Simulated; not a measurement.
# Co4Cr8S16Se, r2SCAN +U: a self-consistent calculation at fixed positions

Program: an electronic-structure code (development build), plane waves with its own PAW datasets. The cell is a crystal's, with a point defect. It was generated, and needn't be a real material. It carries a charge of -2 e.

## Input

Lengths are in Å, energies in eV and positions fractional. Keys for the starting density, mixing and convergence are left out.

```yaml
crystal:
  lattice:
    - [-5.234892, -0.111179, 5.066024]
    - [4.946426, -0.225345, 4.777558]
    - [-0.114166, 10.027396, -0.336523]
  atoms:
    - { symbol: Co, position: [0.003026, 0.994644, 0.996912], spin: 3.0 }
    - { symbol: Co, position: [0.494741, 0.5083, 0.507689], spin: 3.0 }
    - { symbol: Co, position: [0.009962, 0.503983, 0.243373], spin: 3.0 }
    - { symbol: Co, position: [0.501381, 0.99661, 0.747809], spin: 3.0 }
    - { symbol: Cr, position: [0.012892, 0.250335, 0.628539], spin: 3.0 }
    - { symbol: Cr, position: [0.491235, 0.746988, 0.126119], spin: 3.0 }
    - { symbol: Cr, position: [0.253087, 0.49962, 0.873721], spin: 3.0 }
    - { symbol: Cr, position: [0.745791, 0.000606, 0.375417], spin: 3.0 }
    - { symbol: Cr, position: [0.249587, 0.019444, 0.373654], spin: 3.0 }
    - { symbol: Cr, position: [0.74435, 0.509463, 0.875334], spin: 3.0 }
    - { symbol: Cr, position: [0.001977, 0.761612, 0.616827], spin: 3.0 }
    - { symbol: Cr, position: [0.484483, 0.248638, 0.125331], spin: 3.0 }
    - { symbol: S, position: [0.006979, 0.772206, 0.384033], spin: 0.0 }
    - { symbol: S, position: [0.493924, 0.26222, 0.869616], spin: 0.0 }
    - { symbol: S, position: [0.26432, 0.000688, 0.12442], spin: 0.0 }
    - { symbol: S, position: [0.757146, 0.50918, 0.630991], spin: 0.0 }
    - { symbol: S, position: [0.261926, 0.506692, 0.124671], spin: 0.0 }
    - { symbol: S, position: [0.77798, 0.006261, 0.619921], spin: 0.0 }
    - { symbol: S, position: [0.008113, 0.262869, 0.863764], spin: 0.0 }
    - { symbol: S, position: [0.497085, 0.752139, 0.362033], spin: 0.0 }
    - { symbol: S, position: [0.242834, 0.008066, 0.616879], spin: 0.0 }
    - { symbol: S, position: [0.749933, 0.489714, 0.119337], spin: 0.0 }
    - { symbol: S, position: [0.012331, 0.731979, 0.873818], spin: 0.0 }
    - { symbol: S, position: [0.517935, 0.230587, 0.363144], spin: 0.0 }
    - { symbol: S, position: [0.003579, 0.241787, 0.383405], spin: 0.0 }
    - { symbol: S, position: [0.485281, 0.739222, 0.893932], spin: 0.0 }
    - { symbol: S, position: [0.227415, 0.498943, 0.625241], spin: 0.0 }
    - { symbol: S, position: [0.737726, 0.010401, 0.141562], spin: 0.0 }
    - { symbol: Se, position: [0.552636, 0.340952, 0.685777], spin: 0.0 }
kpoints:
  mp_grid: { grid: [3, 3, 2], shift: [0.0, 0.5, 0.0] }
magnetization:
  spin_polarized: true
scf:
  occupations: { method: fermi_dirac }
hamiltonian:
  pseudopotentials: { kind: paw }
  xc: r2scan
  hubbard:
    projectors: all-electron-ortho-atomic
    sites:
      - { species: Co, l: d, u: 5.93, j: 0.61 }
      - { species: Cr, l: d, u: 4.62, j: 0.43 }
total_charge: -2
basis:
  ecutwfc: 500
```

## Result

- Free energy: -67534.1112 eV per cell, -2328.7625 eV per atom (its zero depends on the PAW datasets)
- Energy extrapolated to zero smearing: -67534.0330 eV per cell
- Valence electrons: 294
- k-points at the start of the run: 10
- Spin: collinear

Electrons near each atom are the smooth valence density's integral over a sphere (radii in Å: Co 1.39, Cr 1.40, S 1.32, Se 1.40). The spheres may overlap, only waves up to 11 Å⁻¹ are summed, and the values aren't ionic charges. The spin moments are the program's own, from other spheres that don't overlap.

| Atom | Electrons | Spin moment, μB |
|---|---|---|
| Co 1 | 16.49 | 2.52 |
| Co 2 | 16.97 | 1.70 |
| Co 3 | 16.54 | 2.55 |
| Co 4 | 16.84 | 1.66 |
| Cr 5 | 13.51 | 3.05 |
| Cr 6 | 13.41 | 2.99 |
| Cr 7 | 13.41 | 3.07 |
| Cr 8 | 13.36 | 3.00 |
| Cr 9 | 13.26 | 3.15 |
| Cr 10 | 13.36 | 3.45 |
| Cr 11 | 13.37 | 3.27 |
| Cr 12 | 13.32 | 3.27 |
| S 13 | 5.60 | -0.12 |
| S 14 | 5.98 | -0.03 |
| S 15 | 5.61 | -0.12 |
| S 16 | 5.94 | -0.04 |
| S 17 | 5.63 | -0.11 |
| S 18 | 5.59 | -0.16 |
| S 19 | 5.57 | -0.09 |
| S 20 | 5.52 | -0.17 |
| S 21 | 5.56 | -0.21 |
| S 22 | 5.53 | -0.11 |
| S 23 | 5.63 | -0.11 |
| S 24 | 5.59 | -0.17 |
| S 25 | 5.54 | -0.13 |
| S 26 | 5.61 | -0.12 |
| S 27 | 5.61 | -0.17 |
| S 28 | 5.51 | -0.13 |
| Se 29 | 16.17 | -0.01 |

Long-wave Fourier components of the smooth valence density, as the integral over the cell of the density times exp(-iG·r), in electrons:

| h k l | d, Å | Re | Im |
|---|---|---|---|
| 0 0 1 | 10.008 | -6.19 | 14.2 |
| 1 0 0 | 7.278 | -14.2 | -1.31 |
| 0 1 0 | 6.862 | -7.17 | -11.7 |
| 1 0 -1 | 5.979 | 2.72 | 2.40 |
| 0 1 -1 | 5.840 | -16.2 | 19.8 |
| 1 0 1 | 5.797 | -6.38 | -8.62 |
| 0 1 1 | 5.495 | 5.00 | -7.51 |
| 1 -1 0 | 5.083 | 6.24 | -11.3 |
| 0 0 2 | 5.004 | -9.75 | -12.4 |
| 1 1 0 | 4.907 | 9.78 | 9.30 |
| 1 -1 1 | 4.580 | 8.23 | 8.87 |
| 1 1 -1 | 4.531 | 1.38 | -14.8 |
| 1 -1 -1 | 4.486 | -15.4 | -2.39 |
| 1 1 1 | 4.291 | -9.34 | 6.29 |

This state isn't known to be the ground state.
